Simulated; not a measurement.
# Os2Si2La, PBE: a self-consistent calculation at fixed positions

Program: an electronic-structure code (development build), plane waves with its own PAW datasets. The cell is strained, with displaced atoms. It was generated, and needn't be a real material.

## Input

Lengths are in Å, energies in eV and positions fractional. Keys for the starting density, mixing and convergence are left out.

```yaml
crystal:
  lattice:
    - [8.0e-06, 4.162507, 5.8e-05]
    - [4.162566, 8.0e-06, 4.0e-05]
    - [2.081239, 2.081187, -4.986001]
  atoms:
    - { symbol: Os, position: [0.698863, 0.206259, 0.522106] }
    - { symbol: Os, position: [0.302142, 0.791878, 0.482982] }
    - { symbol: Si, position: [0.385096, 0.32479, 0.23242] }
    - { symbol: Si, position: [0.667571, 0.608996, 0.728362] }
    - { symbol: La, position: [0.056262, 0.978079, 0.000943] }
kpoints:
  mp_grid: { grid: [5, 5, 4], shift: [0.5, 0.5, 0.0] }
magnetization:
  spin_polarized: false
scf:
  occupations: { method: fermi_dirac }
  lower_state_search: "off"
hamiltonian:
  pseudopotentials: { kind: paw }
  xc: pbe
basis:
  ecutwfc: 420
```

## Result

- Free energy: -30292.2168 eV per cell, -6058.4434 eV per atom (its zero depends on the PAW datasets)
- Energy extrapolated to zero smearing: -30292.1729 eV per cell
- Valence electrons: 51
- k-points at the start of the run: 51
- Spin: not polarised

Electrons near each atom are the smooth valence density's integral over a sphere (radii in Å: Os 1.40, Si 1.40, La 1.40). The spheres may overlap, only waves up to 11 Å⁻¹ are summed, and the values aren't ionic charges.

| Atom | Electrons |
|---|---|
| Os 1 | 15.22 |
| Os 2 | 15.31 |
| Si 3 | 4.21 |
| Si 4 | 4.17 |
| La 5 | 8.35 |

Long-wave Fourier components of the smooth valence density, as its integral over the cell times exp(-iG·r), in electrons:

| h k l | d, Å | Re | Im |
|---|---|---|---|
| 0 0 1 | 4.986 | -18.3 | 0.36 |
| 0 1 0 | 3.841 | 9.46 | 0.34 |
| 1 0 0 | 3.841 | -4.14 | -1.62 |
| 0 1 1 | 3.841 | -0.28 | -0.15 |
| 1 0 1 | 3.841 | 7.00 | -2.00 |
| 1 1 1 | 2.943 | -10.1 | -0.25 |
| 1 -1 0 | 2.943 | -12.5 | -2.51 |
| 0 1 -1 | 2.598 | -1.90 | 0.43 |
| 1 0 -1 | 2.598 | 10.6 | -1.24 |
| 0 1 2 | 2.597 | 4.13 | 0.77 |
| 1 0 2 | 2.597 | 2.50 | -0.98 |
| 1 1 0 | 2.535 | 14.8 | -0.63 |
| 1 -1 -1 | 2.535 | 17.2 | -1.17 |
| 1 -1 1 | 2.535 | 17.2 | -1.63 |

This state isn't known to be the ground state.
